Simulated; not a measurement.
# NbO6Ba2N, PBEsol: a self-consistent calculation at fixed positions

Program: an electronic-structure code (development build), plane waves with its own PAW datasets. The cell is a known structure type with other elements put in, then strained and with its atoms displaced. It was generated, and needn't be a real material.

## Input

Lengths are in Å, energies in eV and positions fractional. Keys for the starting density, mixing and convergence are left out.

```yaml
crystal:
  lattice:
    - [0.073841, 5.870191, -0.081004]
    - [5.711336, 0.073841, -0.063563]
    - [2.937634, 3.029421, -4.263621]
  atoms:
    - { symbol: Nb, position: [0.505519, 0.506025, 0.004534] }
    - { symbol: O, position: [0.294801, 0.260037, 0.997863] }
    - { symbol: O, position: [0.228844, 0.712592, 0.000503] }
    - { symbol: O, position: [0.67146, 0.714869, 0.043579] }
    - { symbol: O, position: [0.775114, 0.274292, 0.955705] }
    - { symbol: Ba, position: [0.754633, 0.273793, 0.49142] }
    - { symbol: Ba, position: [0.255545, 0.71906, 0.508615] }
    - { symbol: O, position: [0.282018, 0.285881, 0.424691] }
    - { symbol: O, position: [0.730154, 0.721957, 0.540234] }
    - { symbol: "N", position: [0.979494, 0.983018, 0.017329] }
kpoints:
  mp_grid: { grid: [4, 4, 4], shift: [0.5, 0.0, 0.5] }
magnetization:
  spin_polarized: false
scf:
  occupations: { method: cold, width: 0.0143 }
  lower_state_search: "off"
hamiltonian:
  pseudopotentials: { kind: paw }
  xc: pbesol
basis:
  ecutwfc: 420
```

## Result

- Free energy: -19963.2456 eV per cell, -1996.3246 eV per atom (its zero depends on the PAW datasets)
- Energy extrapolated to zero smearing: -19963.2456 eV per cell
- Valence electrons: 74
- k-points at the start of the run: 32
- Spin: not polarised

Electrons near each atom are the smooth valence density's integral over a sphere (radii in Å: Nb 1.40, O 0.95, Ba 1.40, N 1.02). The spheres may overlap, only waves up to 11 Å⁻¹ are summed, and the values aren't ionic charges.

| Atom | Electrons |
|---|---|
| Nb 1 | 13.24 |
| O 2 | 5.58 |
| O 3 | 5.57 |
| O 4 | 5.77 |
| O 5 | 5.54 |
| Ba 6 | 7.37 |
| Ba 7 | 7.38 |
| O 8 | 5.74 |
| O 9 | 5.57 |
| N 10 | 3.96 |

Long-wave Fourier components of the smooth valence density, as its integral over the cell times exp(-iG·r), in electrons:

| h k l | d, Å | Re | Im |
|---|---|---|---|
| 1 0 1 | 4.868 | -9.56 | 0.54 |
| 0 1 1 | 4.766 | -6.28 | 0.40 |
| 1 0 0 | 4.746 | -9.78 | 0.36 |
| 0 1 0 | 4.672 | -13.3 | 0.55 |
| 0 0 1 | 4.189 | 12.5 | -1.67 |
| 1 1 1 | 4.144 | 12.5 | 1.38 |
| 1 -1 0 | 4.041 | 12.0 | 1.36 |
| 1 1 2 | 2.998 | 8.02 | 1.12 |
| 2 0 1 | 2.934 | 9.06 | -1.90 |
| 1 -1 1 | 2.914 | 7.81 | -3.20 |
| 1 -1 -1 | 2.904 | 6.97 | 4.21 |
| 1 1 0 | 2.896 | 8.24 | -0.48 |
| 0 2 1 | 2.854 | 7.04 | -1.65 |
| 1 0 2 | 2.549 | -1.05 | 0.95 |

This state isn't known to be the ground state.
